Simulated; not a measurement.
# Se2Nd2, PBE: a self-consistent calculation at fixed positions

Program: an electronic-structure code (development build), plane waves with its own PAW datasets. The cell is strained, with displaced atoms. It was generated, and needn't be a real material.

## Input

Lengths are in Å, energies in eV and positions fractional. Keys for the starting density, mixing and convergence are left out.

```yaml
crystal:
  lattice:
    - [-5.86476, 2.900036, 2.923725]
    - [2.930578, 0.00351, 2.916612]
    - [2.939208, 2.918814, -0.00512]
  atoms:
    - { symbol: Se, position: [0.263826, 0.760449, 0.717591] }
    - { symbol: Se, position: [0.770896, 0.203642, 0.266661] }
    - { symbol: Nd, position: [0.99467, 0.968016, 0.03194] }
    - { symbol: Nd, position: [0.49889, 0.492173, 0.51983] }
kpoints:
  mp_grid: { grid: [3, 5, 5], shift: [0.0, 0.5, 0.0] }
magnetization:
  spin_polarized: false
scf:
  occupations: { method: fermi_dirac }
  lower_state_search: "off"
hamiltonian:
  pseudopotentials: { kind: paw }
  xc: pbe
basis:
  ecutwfc: 420
```

## Result

- Free energy: -25604.3510 eV per cell, -6401.0878 eV per atom (its zero depends on the PAW datasets)
- Energy extrapolated to zero smearing: -25603.7761 eV per cell
- Valence electrons: 60
- k-points at the start of the run: 38
- Spin: not polarised

Electrons near each atom are the smooth valence density's integral over a sphere (radii in Å: Se 1.40, Nd 1.40). The spheres may overlap, only waves up to 11 Å⁻¹ are summed, and the values aren't ionic charges.

| Atom | Electrons |
|---|---|
| Se 1 | 15.25 |
| Se 2 | 15.26 |
| Nd 3 | 11.65 |
| Nd 4 | 11.62 |

Long-wave Fourier components of the smooth valence density, as the integral over the cell of the density times exp(-iG·r), in electrons:

| h k l | d, Å | Re | Im |
|---|---|---|---|
| 1 0 0 | 6.741 | 0.65 | 0.24 |
| 1 -1 -1 | 3.535 | -1.05 | -0.08 |
| 0 0 1 | 3.522 | -3.79 | -0.78 |
| 0 1 0 | 3.520 | 4.11 | 1.68 |
| 1 0 -1 | 3.382 | -8.18 | 6.46 |
| 0 1 1 | 3.374 | -8.13 | -4.38 |
| 2 0 0 | 3.371 | -7.86 | 5.71 |
| 1 -1 0 | 3.369 | -7.50 | 3.50 |
| 2 -1 -1 | 2.934 | 32.6 | -6.97 |
| 1 1 0 | 2.920 | 33.7 | 1.91 |
| 1 0 1 | 2.913 | 33.5 | -3.04 |
| 2 0 -1 | 2.690 | 2.00 | 0.14 |
| 2 -1 0 | 2.677 | -4.28 | 0.89 |
| 1 1 1 | 2.676 | 0.05 | 0.58 |

This state isn't known to be the ground state. Spin polarisation was switched off, and a magnetic state may lie much lower.
